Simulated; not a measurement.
# Fe2S2, LDA with spin-orbit coupling: a self-consistent calculation at fixed positions

Program: an electronic-structure code (development build), plane waves with its own PAW datasets. The cell is a known structure type with other elements put in, at an estimated volume. It was generated, and needn't be a real material.

## Input

Lengths are in Å, energies in eV and positions fractional. Keys for the starting density, mixing and convergence are left out.

```yaml
crystal:
  lattice:
    - [1.738772, 3.011639, 0.0]
    - [-1.738772, 3.011639, 0.0]
    - [0.0, 0.0, 5.654621]
  atoms:
    - { symbol: Fe, position: [0.0, 0.0, 0.0], spin: 3.92, spin_axis: [0.62224, -0.60807, 0.49301] }
    - { symbol: Fe, position: [0.0, 0.0, 0.5], spin: 3.92, spin_axis: [-0.92267, -0.00123, -0.38558] }
    - { symbol: S, position: [0.3333, 0.3334, 0.25] }
    - { symbol: S, position: [0.6666, 0.6667, 0.75] }
kpoints:
  mp_grid: { grid: [6, 6, 3], shift: [0.0, 0.0, 0.5] }
magnetization:
  noncollinear: true
  spin_orbit: true
scf:
  occupations: { method: fermi_dirac }
hamiltonian:
  pseudopotentials: { kind: paw_fr }
  xc: lda
basis:
  ecutwfc: 420
```

## Result

The moments were held by a constraint that the input above leaves out: spin_locking {"lock_directions": true}.

- Free energy: -10580.3099 eV per cell, -2645.0775 eV per atom (its zero depends on the PAW datasets)
- Energy extrapolated to zero smearing: -10580.2192 eV per cell
- Valence electrons: 44
- k-points at the start of the run: 108
- Spin: spinor wavefunctions
- Total spin moment of the cell: about (-0.9, -1.7, 0.3) μB

Electrons near each atom are the smooth valence density's integral over a sphere (radii in Å: Fe 1.40, S 1.32). The spheres may overlap, only waves up to 11 Å⁻¹ are summed, and the values aren't ionic charges. The spin moments are the program's own, under a smooth weight round each atom that overlaps its neighbours', so an atom can show some of a neighbour's spin and they needn't add up to the total.

| Atom | Electrons | Spin moment (x, y, z), μB |
|---|---|---|
| Fe 1 | 15.57 | 1.57, -1.54, 1.25 |
| Fe 2 | 15.57 | -2.33, -0.01, -0.97 |
| S 3 | 5.45 | -0.03, -0.05, 0.01 |
| S 4 | 5.45 | -0.03, -0.05, 0.01 |

Long-wave Fourier components of the smooth valence density, as its integral over the cell times exp(-iG·r), in electrons:

| h k l | d, Å | Re | Im |
|---|---|---|---|
| 0 1 0 | 3.012 | 20.2 | 0.00 |
| 1 0 0 | 3.012 | 20.2 | 0.00 |
| 1 1 0 | 3.012 | 20.2 | 0.00 |
| 0 0 2 | 2.827 | 17.3 | 0.00 |
| 0 1 1 | 2.658 | -3.53 | 0.00 |
| 0 1 -1 | 2.658 | 3.53 | 0.00 |
| 1 0 1 | 2.658 | -3.53 | 0.00 |
| 1 0 -1 | 2.658 | 3.53 | 0.00 |
| 1 1 1 | 2.658 | 3.53 | 0.00 |
| 1 1 -1 | 2.658 | -3.53 | 0.00 |
| 0 1 2 | 2.061 | 18.2 | 0.00 |
| 0 1 -2 | 2.061 | 18.2 | 0.00 |
| 1 0 2 | 2.061 | 18.2 | 0.00 |
| 1 0 -2 | 2.061 | 18.2 | 0.00 |
